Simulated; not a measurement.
# Os2Ge4, r2SCAN: a self-consistent calculation at fixed positions

Program: an electronic-structure code (development build), plane waves with its own PAW datasets. The cell is a slab in vacuum. It was generated, and needn't be a real material.

## Input

Lengths are in Å, energies in eV and positions fractional. Keys for the starting density, mixing and convergence are left out.

```yaml
crystal:
  lattice:
    - [3.55448, 0.0, 0.0]
    - [0.10826, -7.900981, 0.0]
    - [0.0, 0.0, 14.890054]
  atoms:
    - { symbol: Os, position: [0.777338, 0.869882, 0.116153] }
    - { symbol: Os, position: [0.27831, 0.242734, 0.058427] }
    - { symbol: Ge, position: [0.719189, 0.524432, 0.021867] }
    - { symbol: Ge, position: [0.26653, 0.5867, 0.141888] }
    - { symbol: Ge, position: [0.780146, 0.213379, 0.198059] }
    - { symbol: Ge, position: [0.236115, 0.023098, 0.224205] }
kpoints:
  mp_grid: { grid: [5, 3, 1], shift: [0.0, 0.5, 0.0] }
magnetization:
  spin_polarized: true
  magnetic_field: 228.49
scf:
  occupations: { method: fermi_dirac }
hamiltonian:
  pseudopotentials: { kind: paw }
  xc: r2scan
basis:
  ecutwfc: 500
```

## Result

- Free energy: -39996.8672 eV per cell, -6666.1445 eV per atom (its zero depends on the PAW datasets)
- Energy extrapolated to zero smearing: -39996.8019 eV per cell
- Valence electrons: 88
- k-points at the start of the run: 8
- Spin: collinear
- Total spin moment of the cell: about 2.2 μB

Electrons near each atom are the smooth valence density's integral over a sphere (radii in Å: Os 1.40, Ge 1.40). The spheres may overlap, only waves up to 11 Å⁻¹ are summed, and the values aren't ionic charges. The spin moments are the program's own, from other spheres that don't overlap.

| Atom | Electrons | Spin moment, μB |
|---|---|---|
| Os 1 | 14.37 | 0.95 |
| Os 2 | 14.33 | 1.16 |
| Ge 3 | 12.74 | -0.03 |
| Ge 4 | 12.75 | 0.01 |
| Ge 5 | 13.03 | -0.02 |
| Ge 6 | 13.05 | -0.03 |

Long-wave Fourier components of the smooth valence density, as its integral over the cell times exp(-iG·r), in electrons:

| h k l | d, Å | Re | Im |
|---|---|---|---|
| 0 0 1 | 14.890 | 55.0 | -55.1 |
| 0 1 0 | 7.901 | 2.53 | -9.76 |
| 0 0 2 | 7.445 | -0.55 | -52.3 |
| 0 1 1 | 6.979 | -15.0 | -15.5 |
| 0 1 -1 | 6.979 | -2.14 | 8.07 |
| 0 1 2 | 5.418 | -22.0 | 1.29 |
| 0 1 -2 | 5.418 | -21.2 | 4.32 |
| 0 0 3 | 4.963 | -16.9 | -14.8 |
| 0 1 3 | 4.203 | -6.16 | 9.04 |
| 0 1 -3 | 4.203 | -20.7 | -17.2 |
| 0 2 0 | 3.950 | 4.17 | -10.7 |
| 0 2 1 | 3.818 | -7.42 | -5.74 |
| 0 2 -1 | 3.818 | 9.69 | -2.07 |
| 0 0 4 | 3.723 | 1.16 | 2.44 |

This state isn't known to be the ground state.
